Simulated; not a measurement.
# Y2Se4, PBE: a self-consistent calculation at fixed positions

Program: an electronic-structure code (development build), plane waves with its own PAW datasets. The cell is a known structure type with other elements put in, at an estimated volume. It was generated, and needn't be a real material.

## Input

Lengths are in Å, energies in eV and positions fractional. Keys for the starting density, mixing and convergence are left out.

```yaml
crystal:
  lattice:
    - [1.757208, 3.043572, 0.0]
    - [-1.757208, 3.043572, 0.0]
    - [0.0, 0.0, 13.814525]
  atoms:
    - { symbol: "Y", position: [0.33333, 0.33334, 0.25] }
    - { symbol: "Y", position: [0.66666, 0.66667, 0.75] }
    - { symbol: Se, position: [0.33333, 0.33334, 0.625] }
    - { symbol: Se, position: [0.66666, 0.66667, 0.125] }
    - { symbol: Se, position: [0.33333, 0.33334, 0.875] }
    - { symbol: Se, position: [0.66667, 0.66667, 0.375] }
kpoints:
  mp_grid: { grid: [6, 6, 2], shift: [0.0, 0.0, 0.5] }
magnetization:
  spin_polarized: false
scf:
  occupations: { method: fermi_dirac }
  lower_state_search: "off"
hamiltonian:
  pseudopotentials: { kind: paw }
  xc: pbe
basis:
  ecutwfc: 420
```

## Result

- Free energy: -29578.3153 eV per cell, -4929.7192 eV per atom (its zero depends on the PAW datasets)
- Energy extrapolated to zero smearing: -29578.1938 eV per cell
- Valence electrons: 86
- k-points at the start of the run: 7
- Spin: not polarised

Electrons near each atom are the smooth valence density's integral over a sphere (radii in Å: Y 1.40, Se 1.40). The spheres may overlap, only waves up to 11 Å⁻¹ are summed, and the values aren't ionic charges.

| Atom | Electrons |
|---|---|
| Y 1 | 9.27 |
| Y 2 | 9.27 |
| Se 3 | 15.08 |
| Se 4 | 15.08 |
| Se 5 | 15.08 |
| Se 6 | 15.08 |

Long-wave Fourier components of the smooth valence density, as its integral over the cell times exp(-iG·r), in electrons:

| h k l | d, Å | Re | Im |
|---|---|---|---|
| 0 0 2 | 6.907 | -18.4 | 0.00 |
| 0 0 4 | 3.454 | -35.1 | 0.00 |
| 0 1 0 | 3.044 | -27.5 | 0.00 |
| 1 0 0 | 3.044 | -27.5 | 0.00 |
| 1 1 0 | 3.044 | -27.5 | 0.00 |
| 0 1 1 | 2.972 | 17.5 | 0.00 |
| 0 1 -1 | 2.972 | -17.5 | 0.00 |
| 1 0 1 | 2.972 | 17.5 | 0.00 |
| 1 0 -1 | 2.972 | -17.5 | 0.00 |
| 1 1 1 | 2.972 | -17.5 | 0.00 |
| 1 1 -1 | 2.972 | 17.5 | 0.00 |
| 0 1 2 | 2.785 | 5.08 | 0.00 |
| 0 1 -2 | 2.785 | 5.08 | 0.00 |
| 1 0 2 | 2.785 | 5.08 | 0.00 |

This state isn't known to be the ground state.
